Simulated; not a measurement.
# Cs2SbSeCl6, PBE: a self-consistent calculation at fixed positions

Program: an electronic-structure code (development build), plane waves with its own PAW datasets. The cell is a known structure type with other elements put in, then strained and with its atoms displaced. It was generated, and needn't be a real material.

## Input

Lengths are in Å, energies in eV and positions fractional. Keys for the starting density, mixing and convergence are left out.

```yaml
crystal:
  lattice:
    - [0.000116, 5.604565, 5.44225]
    - [5.422436, 0.123934, 5.318431]
    - [5.549962, 5.608273, -0.003592]
  atoms:
    - { symbol: Cs, position: [0.276567, 0.255564, 0.234102] }
    - { symbol: Cs, position: [0.745528, 0.769034, 0.761754] }
    - { symbol: Sb, position: [0.005734, 0.987084, 0.039035] }
    - { symbol: Se, position: [0.483729, 0.490244, 0.528576] }
    - { symbol: Cl, position: [0.792084, 0.276325, 0.221841] }
    - { symbol: Cl, position: [0.227861, 0.739316, 0.282526] }
    - { symbol: Cl, position: [0.26952, 0.747065, 0.734016] }
    - { symbol: Cl, position: [0.755567, 0.255968, 0.752809] }
    - { symbol: Cl, position: [0.26001, 0.242489, 0.733926] }
    - { symbol: Cl, position: [0.776933, 0.754577, 0.238537] }
kpoints:
  mp_grid: { grid: [3, 3, 3], shift: [0.5, 0.0, 0.5] }
magnetization:
  spin_polarized: false
scf:
  occupations: { method: fermi_dirac }
  lower_state_search: "off"
hamiltonian:
  pseudopotentials: { kind: paw }
  xc: pbe
basis:
  ecutwfc: 420
```

## Result

- Free energy: -29782.2283 eV per cell, -2978.2228 eV per atom (its zero depends on the PAW datasets)
- Energy extrapolated to zero smearing: -29782.1461 eV per cell
- Valence electrons: 91
- k-points at the start of the run: 14
- Spin: not polarised

Electrons near each atom are the smooth valence density's integral over a sphere (radii in Å: Cs 1.40, Sb 1.40, Se 1.40, Cl 1.28). The spheres may overlap, only waves up to 11 Å⁻¹ are summed, and the values aren't ionic charges.

| Atom | Electrons |
|---|---|
| Cs 1 | 6.67 |
| Cs 2 | 6.67 |
| Sb 3 | 12.86 |
| Se 4 | 14.66 |
| Cl 5 | 6.16 |
| Cl 6 | 6.18 |
| Cl 7 | 6.14 |
| Cl 8 | 6.13 |
| Cl 9 | 6.17 |
| Cl 10 | 6.19 |

Long-wave Fourier components of the smooth valence density, as its integral over the cell times exp(-iG·r), in electrons:

| h k l | d, Å | Re | Im |
|---|---|---|---|
| 0 0 1 | 6.366 | -1.39 | -0.24 |
| 1 0 0 | 6.363 | -0.25 | -1.97 |
| 1 1 1 | 6.359 | -1.90 | -2.03 |
| 0 1 0 | 6.171 | -2.32 | 0.12 |
| 1 0 1 | 5.542 | 24.8 | -4.06 |
| 0 1 1 | 5.484 | 25.1 | -3.58 |
| 1 1 0 | 5.380 | 24.7 | 3.54 |
| 1 1 2 | 3.945 | 21.2 | -6.03 |
| 2 1 1 | 3.904 | 21.6 | -4.94 |
| 1 0 -1 | 3.887 | 22.1 | 11.3 |
| 1 -1 0 | 3.853 | 22.1 | -1.05 |
| 0 1 -1 | 3.818 | 21.1 | 3.05 |
| 1 2 1 | 3.796 | 22.2 | -0.86 |
| 2 1 2 | 3.365 | -3.05 | -3.22 |

This state isn't known to be the ground state.
